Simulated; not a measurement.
# As2Re2F7, PBE: a self-consistent calculation at fixed positions

Program: an electronic-structure code (development build), plane waves with its own PAW datasets. The cell is a known structure type with other elements put in, then strained and with its atoms displaced. It was generated, and needn't be a real material.

## Input

Lengths are in Å, energies in eV and positions fractional. Keys for the starting density, mixing and convergence are left out.

```yaml
crystal:
  lattice:
    - [3.560672, 4.614258, -0.00606]
    - [3.549699, -4.605805, 0.034926]
    - [1.094395, 0.023243, -4.921163]
  atoms:
    - { symbol: As, position: [0.761876, 0.764587, 0.415918] }
    - { symbol: As, position: [0.232431, 0.229076, 0.596008] }
    - { symbol: Re, position: [0.686719, 0.308715, 0.008353] }
    - { symbol: Re, position: [0.301062, 0.673679, 0.000173] }
    - { symbol: F, position: [0.604635, 0.611176, 0.733191] }
    - { symbol: F, position: [0.393797, 0.39055, 0.284833] }
    - { symbol: F, position: [0.999359, 0.997031, 0.50197] }
    - { symbol: F, position: [0.605258, 0.923392, 0.207663] }
    - { symbol: F, position: [0.076911, 0.3925, 0.771913] }
    - { symbol: F, position: [0.387167, 0.066435, 0.794568] }
    - { symbol: F, position: [0.93565, 0.615069, 0.219355] }
kpoints:
  mp_grid: { grid: [3, 3, 4], shift: [0.5, 0.0, 0.5] }
magnetization:
  spin_polarized: false
scf:
  occupations: { method: fermi_dirac }
  lower_state_search: "off"
hamiltonian:
  pseudopotentials: { kind: paw }
  xc: pbe
basis:
  ecutwfc: 420
```

## Result

- Free energy: -37082.3247 eV per cell, -3371.1204 eV per atom (its zero depends on the PAW datasets)
- Energy extrapolated to zero smearing: -37082.1708 eV per cell
- Valence electrons: 109
- k-points at the start of the run: 18
- Spin: not polarised

Electrons near each atom are the smooth valence density's integral over a sphere (radii in Å: As 1.40, Re 1.40, F 0.96). The spheres may overlap, only waves up to 11 Å⁻¹ are summed, and the values aren't ionic charges.

| Atom | Electrons |
|---|---|
| As 1 | 15.65 |
| As 2 | 15.94 |
| Re 3 | 13.31 |
| Re 4 | 13.37 |
| F 5 | 6.82 |
| F 6 | 6.82 |
| F 7 | 6.84 |
| F 8 | 6.76 |
| F 9 | 6.81 |
| F 10 | 6.76 |
| F 11 | 6.78 |

Long-wave Fourier components of the smooth valence density, as its integral over the cell times exp(-iG·r), in electrons:

| h k l | d, Å | Re | Im |
|---|---|---|---|
| 1 0 0 | 5.549 | -8.44 | -1.00 |
| 0 1 0 | 5.547 | -9.06 | 0.26 |
| 0 0 1 | 4.925 | -0.38 | 0.37 |
| 1 -1 0 | 4.610 | 16.2 | 0.37 |
| 1 0 1 | 4.054 | 3.62 | 0.01 |
| 0 1 1 | 4.027 | 2.96 | 0.13 |
| 1 1 0 | 3.474 | -16.0 | 1.19 |
| 0 1 -1 | 3.414 | -28.3 | -0.76 |
| 1 0 -1 | 3.399 | -29.7 | -0.84 |
| 1 -1 1 | 3.381 | -41.1 | 1.30 |
| 1 -1 -1 | 3.351 | -39.5 | -1.23 |
| 1 1 1 | 3.175 | 41.6 | 0.51 |
| 2 -1 0 | 2.811 | 9.79 | 0.10 |
| 1 -2 0 | 2.810 | 11.6 | -1.40 |

This state isn't known to be the ground state.
